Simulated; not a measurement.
# Sb4As2Se4, a composed functional: a self-consistent calculation at fixed positions

Program: an electronic-structure code (development build), plane waves with its own PAW datasets. The cell is a known structure type with other elements put in, at an estimated volume. It was generated, and needn't be a real material.

## Input

Lengths are in Å, energies in eV and positions fractional. Keys for the starting density, mixing and convergence are left out.

```yaml
crystal:
  lattice:
    - [0.0, 4.013509, 0.0]
    - [5.449005, -2.006754, 0.0]
    - [-0.047809, 2.006754, -11.452176]
  atoms:
    - { symbol: Sb, position: [0.9548, 0.7341, 0.8245] }
    - { symbol: Sb, position: [0.0452, 0.2659, 0.1755] }
    - { symbol: Sb, position: [0.8119, 0.2259, 0.6021] }
    - { symbol: Sb, position: [0.1881, 0.7741, 0.3979] }
    - { symbol: As, position: [0.3942, 0.7728, 0.9844] }
    - { symbol: As, position: [0.6058, 0.2272, 0.0156] }
    - { symbol: Se, position: [0.2114, 0.1852, 0.7624] }
    - { symbol: Se, position: [0.7886, 0.8148, 0.2376] }
    - { symbol: Se, position: [0.5937, 0.779, 0.5916] }
    - { symbol: Se, position: [0.4063, 0.221, 0.4084] }
kpoints:
  mp_grid: { grid: [5, 4, 2], shift: [0.0, 0.0, 0.5] }
magnetization:
  spin_polarized: false
scf:
  occupations: { method: fermi_dirac }
  lower_state_search: "off"
hamiltonian:
  pseudopotentials: { kind: paw }
  xc: { exchange: r2scan, correlation: pbe }
basis:
  ecutwfc: 500
```

## Result

- Free energy: -57634.8627 eV per cell, -5763.4863 eV per atom (its zero depends on the PAW datasets)
- Energy extrapolated to zero smearing: -57634.8610 eV per cell
- Valence electrons: 154
- k-points at the start of the run: 20
- Spin: not polarised

Electrons near each atom are the smooth valence density's integral over a sphere (radii in Å: Sb 1.40, As 1.40, Se 1.40). The spheres may overlap, only waves up to 11 Å⁻¹ are summed, and the values aren't ionic charges.

| Atom | Electrons |
|---|---|
| Sb 1 | 13.01 |
| Sb 2 | 13.01 |
| Sb 3 | 12.99 |
| Sb 4 | 12.99 |
| As 5 | 13.97 |
| As 6 | 13.97 |
| Se 7 | 15.11 |
| Se 8 | 15.11 |
| Se 9 | 15.15 |
| Se 10 | 15.15 |

Long-wave Fourier components of the smooth valence density, as its integral over the cell times exp(-iG·r), in electrons:

| h k l | d, Å | Re | Im |
|---|---|---|---|
| 0 0 1 | 11.452 | -4.73 | 0.00 |
| 0 0 2 | 5.726 | 1.67 | 0.00 |
| 0 1 0 | 5.449 | 21.0 | 0.00 |
| 0 1 -1 | 4.928 | -4.42 | 0.00 |
| 0 1 1 | 4.912 | -2.90 | 0.00 |
| 0 1 -2 | 3.956 | 12.8 | 0.00 |
| 0 1 2 | 3.939 | -17.7 | 0.00 |
| 0 0 3 | 3.817 | 6.65 | 0.00 |
| 1 0 0 | 3.717 | -4.76 | 0.00 |
| 1 -1 1 | 3.717 | -4.76 | 0.00 |
| 1 0 1 | 3.716 | 3.60 | 0.00 |
| 1 -1 0 | 3.716 | 3.60 | 0.00 |
| 1 0 -1 | 3.380 | 0.92 | 0.00 |
| 1 -1 2 | 3.380 | 0.92 | 0.00 |

This state isn't known to be the ground state.
